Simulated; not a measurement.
# Cs2Y2Cd2Se6, PBE with spin-orbit coupling: a self-consistent calculation at fixed positions

Program: an electronic-structure code (development build), plane waves with its own PAW datasets. The cell is strained, with displaced atoms. It was generated, and needn't be a real material.

## Input

Lengths are in Å, energies in eV and positions fractional. Keys for the starting density, mixing and convergence are left out.

```yaml
crystal:
  lattice:
    - [4.224951, -0.00453, -0.01776]
    - [2.120928, -7.828415, -0.086883]
    - [0.046359, -0.109112, -10.929433]
  atoms:
    - { symbol: Cs, position: [0.741962, 0.502088, 0.714084] }
    - { symbol: Cs, position: [0.270067, 0.479856, 0.224062] }
    - { symbol: "Y", position: [0.990444, 0.978994, 0.977318] }
    - { symbol: "Y", position: [0.983207, 0.005195, 0.512403] }
    - { symbol: Cd, position: [0.35103, 0.091868, 0.74749] }
    - { symbol: Cd, position: [0.603537, 0.898209, 0.268172] }
    - { symbol: Se, position: [0.431895, 0.238786, 0.933748] }
    - { symbol: Se, position: [0.58342, 0.767406, 0.469298] }
    - { symbol: Se, position: [0.646864, 0.796338, 0.033657] }
    - { symbol: Se, position: [0.441805, 0.247349, 0.550017] }
    - { symbol: Se, position: [0.063674, 0.846062, 0.735109] }
    - { symbol: Se, position: [0.921814, 0.108408, 0.253905] }
kpoints:
  mp_grid: { grid: [5, 3, 2], shift: [0.5, 0.5, 0.0] }
magnetization:
  noncollinear: true
  spin_orbit: true
scf:
  occupations: { method: fermi_dirac }
hamiltonian:
  pseudopotentials: { kind: paw_fr }
  xc: pbe
basis:
  ecutwfc: 420
```

## Result

- Free energy: -68392.6307 eV per cell, -5699.3859 eV per atom (its zero depends on the PAW datasets)
- Energy extrapolated to zero smearing: -68392.6307 eV per cell
- Valence electrons: 176
- k-points at the start of the run: 16
- Spin: spinor wavefunctions, with every site's spin moment under 0.01 μB

Electrons near each atom are the smooth valence density's integral over a sphere (radii in Å: Cs 1.40, Y 1.40, Cd 1.40, Se 1.40). The spheres may overlap, only waves up to 11 Å⁻¹ are summed, and the values aren't ionic charges.

| Atom | Electrons |
|---|---|
| Cs 1 | 6.72 |
| Cs 2 | 6.69 |
| Y 3 | 9.00 |
| Y 4 | 8.92 |
| Cd 5 | 18.93 |
| Cd 6 | 18.91 |
| Se 7 | 15.12 |
| Se 8 | 15.16 |
| Se 9 | 15.26 |
| Se 10 | 15.15 |
| Se 11 | 15.13 |
| Se 12 | 15.13 |

Long-wave Fourier components of the smooth valence density, as its integral over the cell times exp(-iG·r), in electrons:

| h k l | d, Å | Re | Im |
|---|---|---|---|
| 0 0 1 | 10.928 | -5.52 | 7.06 |
| 0 1 0 | 7.825 | 62.3 | 3.25 |
| 0 1 1 | 6.423 | 15.0 | -1.88 |
| 0 1 -1 | 6.303 | -13.8 | 0.46 |
| 0 0 2 | 5.464 | -10.4 | -0.45 |
| 0 1 2 | 4.522 | -12.8 | 8.66 |
| 0 1 -2 | 4.438 | -16.4 | -3.48 |
| 1 1 0 | 4.081 | -23.9 | 9.38 |
| 1 0 0 | 4.077 | -28.5 | 5.94 |
| 0 2 0 | 3.913 | -17.1 | 9.95 |
| 1 1 1 | 3.840 | -10.7 | 7.40 |
| 1 0 1 | 3.823 | 34.5 | 1.28 |
| 1 0 -1 | 3.816 | -26.3 | -0.08 |
| 1 1 -1 | 3.806 | 1.20 | 5.85 |

This state isn't known to be the ground state.
